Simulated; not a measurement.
# Ni5Gd, a composed functional: a self-consistent calculation at fixed positions

Program: an electronic-structure code (development build), plane waves with its own PAW datasets. The cell is strained, with displaced atoms. It was generated, and needn't be a real material.

## Input

Lengths are in Å, energies in eV and positions fractional. Keys for the starting density, mixing and convergence are left out.

```yaml
crystal:
  lattice:
    - [4.915421, 0.040038, 0.02515]
    - [-2.423037, 4.349316, -0.050754]
    - [0.020314, -0.035608, 4.10949]
  atoms:
    - { symbol: Ni, position: [0.334438, 0.668328, 0.003108] }
    - { symbol: Ni, position: [0.662732, 0.334408, 0.012916] }
    - { symbol: Gd, position: [0.012647, 0.006275, 2.6e-05] }
    - { symbol: Ni, position: [0.517823, 0.010634, 0.51986] }
    - { symbol: Ni, position: [0.506764, 0.51249, 0.493216] }
    - { symbol: Ni, position: [0.989345, 0.493034, 0.484713] }
kpoints:
  mp_grid: { grid: [4, 4, 5], shift: [0.5, 0.5, 0.5] }
magnetization:
  spin_polarized: false
scf:
  occupations: { method: fermi_dirac }
  lower_state_search: standard
hamiltonian:
  pseudopotentials: { kind: paw }
  xc: { exchange: r2scan, correlation: pbesol }
basis:
  ecutwfc: 500
```

## Result

- Free energy: -38598.9101 eV per cell, -6433.1517 eV per atom (its zero depends on the PAW datasets)
- Energy extrapolated to zero smearing: -38598.7021 eV per cell
- Valence electrons: 108
- k-points at the start of the run: 40
- Spin: not polarised

Electrons near each atom are the smooth valence density's integral over a sphere (radii in Å: Ni 1.38, Gd 1.40). The spheres may overlap, only waves up to 11 Å⁻¹ are summed, and the values aren't ionic charges.

| Atom | Electrons |
|---|---|
| Ni 1 | 17.72 |
| Ni 2 | 17.76 |
| Gd 3 | 15.87 |
| Ni 4 | 17.76 |
| Ni 5 | 17.79 |
| Ni 6 | 17.77 |

Long-wave Fourier components of the smooth valence density, as its integral over the cell times exp(-iG·r), in electrons:

| h k l | d, Å | Re | Im |
|---|---|---|---|
| 0 1 0 | 4.368 | -17.7 | -0.90 |
| 1 0 0 | 4.314 | -18.2 | 2.24 |
| 1 -1 0 | 4.254 | -17.4 | 0.10 |
| 0 0 1 | 4.109 | -2.08 | -1.77 |
| 0 1 -1 | 3.019 | 11.3 | -4.13 |
| 1 -1 1 | 2.982 | 9.82 | -1.71 |
| 1 0 1 | 2.976 | 10.6 | -5.69 |
| 1 0 -1 | 2.975 | 9.30 | -2.29 |
| 0 1 1 | 2.967 | 9.87 | 4.43 |
| 1 -1 -1 | 2.930 | 11.3 | -1.07 |
| 1 1 0 | 2.523 | 21.4 | -1.71 |
| 1 -2 0 | 2.488 | 21.1 | -1.29 |
| 2 -1 0 | 2.457 | 20.6 | -3.31 |
| 0 2 0 | 2.184 | 29.5 | -2.67 |

This state isn't known to be the ground state.
